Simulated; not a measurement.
# GdMg3, HSE06: a self-consistent calculation at fixed positions

Program: an electronic-structure code (development build), plane waves with its own PAW datasets. The cell is strained, with displaced atoms. It was generated, and needn't be a real material.

## Input

Lengths are in Å, energies in eV and positions fractional. Keys for the starting density, mixing and convergence are left out.

```yaml
crystal:
  lattice:
    - [0.083115, 3.463178, 3.426673]
    - [3.586192, -0.036388, 3.546176]
    - [3.60268, 3.599169, -0.052875]
  atoms:
    - { symbol: Gd, position: [0.028761, 0.063387, 0.968472], spin: 7.0 }
    - { symbol: Mg, position: [0.502342, 0.541194, 0.452647] }
    - { symbol: Mg, position: [0.245884, 0.24164, 0.265516] }
    - { symbol: Mg, position: [0.780731, 0.709582, 0.785145] }
kpoints:
  mp_grid: { grid: [3, 3, 3], shift: [0, 0, 0] }
magnetization:
  spin_polarized: true
scf:
  occupations: { method: fermi_dirac }
hamiltonian:
  pseudopotentials: { kind: paw }
  xc: hse06
basis:
  ecutwfc: 420
```

## Result

The hybrid ran on the mesh above. Its free energy and density were then corrected to a 5×4×4 mesh, by adding the change that a PBE run showed between the two meshes.

- Free energy: -15106.4860 eV per cell, -3776.6215 eV per atom (its zero depends on the PAW datasets)
- Valence electrons: 48
- k-points at the start of the run: 14
- Spin: collinear
- Total spin moment of the cell: about 7.2 μB

Electrons near each atom are the smooth valence density's integral over a sphere (radii in Å: Gd 1.40, Mg 1.40). The spheres may overlap, only waves up to 11 Å⁻¹ are summed, and the values aren't ionic charges. The spin moments are the program's own, from other spheres that don't overlap.

| Atom | Electrons | Spin moment, μB |
|---|---|---|
| Gd 1 | 15.79 | 7.08 |
| Mg 2 | 9.00 | -0.03 |
| Mg 3 | 9.08 | 0.02 |
| Mg 4 | 9.11 | 0.02 |

Long-wave Fourier components of the smooth valence density, as its integral over the cell times exp(-iG·r), in electrons:

| h k l | d, Å | Re | Im |
|---|---|---|---|
| 0 0 1 | 4.163 | 6.00 | 0.02 |
| 0 1 0 | 4.139 | 2.49 | -3.24 |
| 1 1 1 | 4.081 | 2.73 | -4.90 |
| 1 0 0 | 3.955 | 6.17 | -2.30 |
| 0 1 1 | 3.551 | 3.91 | -1.98 |
| 1 0 1 | 3.545 | 4.49 | 5.96 |
| 1 1 0 | 3.509 | 1.92 | -9.52 |
| 0 1 -1 | 2.558 | 25.2 | -4.44 |
| 1 1 2 | 2.546 | 27.4 | -2.71 |
| 1 2 1 | 2.521 | 25.5 | -6.78 |
| 1 -1 0 | 2.474 | 26.8 | 0.45 |
| 1 0 -1 | 2.472 | 26.9 | -4.17 |
| 2 1 1 | 2.435 | 25.9 | -6.58 |
| 1 0 2 | 2.179 | -0.34 | -0.65 |

This state isn't known to be the ground state.
